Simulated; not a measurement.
# TiInAu2, r2SCAN: a self-consistent calculation at fixed positions

Program: an electronic-structure code (development build), plane waves with its own PAW datasets. The cell is strained, with displaced atoms. It was generated, and needn't be a real material.

## Input

Lengths are in Å, energies in eV and positions fractional. Keys for the starting density, mixing and convergence are left out.

```yaml
crystal:
  lattice:
    - [-0.013625, 3.132941, 3.246556]
    - [3.290172, -0.020962, 3.253893]
    - [3.250198, 3.100304, 0.019012]
  atoms:
    - { symbol: Ti, position: [0.50342, 0.448628, 0.541448] }
    - { symbol: In, position: [0.981572, 0.00697, 0.085666] }
    - { symbol: Au, position: [0.138481, 0.23626, 0.326929] }
    - { symbol: Au, position: [0.66918, 0.75622, 0.783498] }
kpoints:
  mp_grid: { grid: [5, 5, 5], shift: [0.0, 0.5, 0.0] }
magnetization:
  spin_polarized: false
scf:
  occupations: { method: fermi_dirac }
  lower_state_search: "off"
hamiltonian:
  pseudopotentials: { kind: paw }
  xc: r2scan
basis:
  ecutwfc: 500
```

## Result

- Free energy: -34442.7991 eV per cell, -8610.6998 eV per atom (its zero depends on the PAW datasets)
- Energy extrapolated to zero smearing: -34442.7703 eV per cell
- Valence electrons: 63
- k-points at the start of the run: 63
- Spin: not polarised

Electrons near each atom are the smooth valence density's integral over a sphere (radii in Å: Ti 1.40, In 1.40, Au 1.40). The spheres may overlap, only waves up to 11 Å⁻¹ are summed, and the values aren't ionic charges.

| Atom | Electrons |
|---|---|
| Ti 1 | 11.06 |
| In 2 | 11.94 |
| Au 3 | 18.28 |
| Au 4 | 18.18 |

Long-wave Fourier components of the smooth valence density, as its integral over the cell times exp(-iG·r), in electrons:

| h k l | d, Å | Re | Im |
|---|---|---|---|
| 0 1 0 | 3.736 | 2.64 | -3.06 |
| 1 0 0 | 3.726 | 2.58 | 2.78 |
| 1 1 1 | 3.703 | -1.09 | -4.52 |
| 0 0 1 | 3.675 | -3.99 | -1.12 |
| 0 1 1 | 3.277 | -9.31 | 4.06 |
| 1 1 0 | 3.241 | -4.56 | -11.7 |
| 1 0 1 | 3.127 | -9.17 | -11.6 |
| 1 2 1 | 2.313 | 27.0 | 4.49 |
| 1 0 -1 | 2.295 | 19.8 | 18.5 |
| 1 -1 0 | 2.281 | 25.2 | 8.47 |
| 2 1 1 | 2.254 | 21.3 | 11.2 |
| 0 1 -1 | 2.246 | 24.9 | 11.6 |
| 1 1 2 | 2.243 | 25.0 | -6.93 |
| 0 2 1 | 1.978 | -0.46 | -4.60 |

This state isn't known to be the ground state.
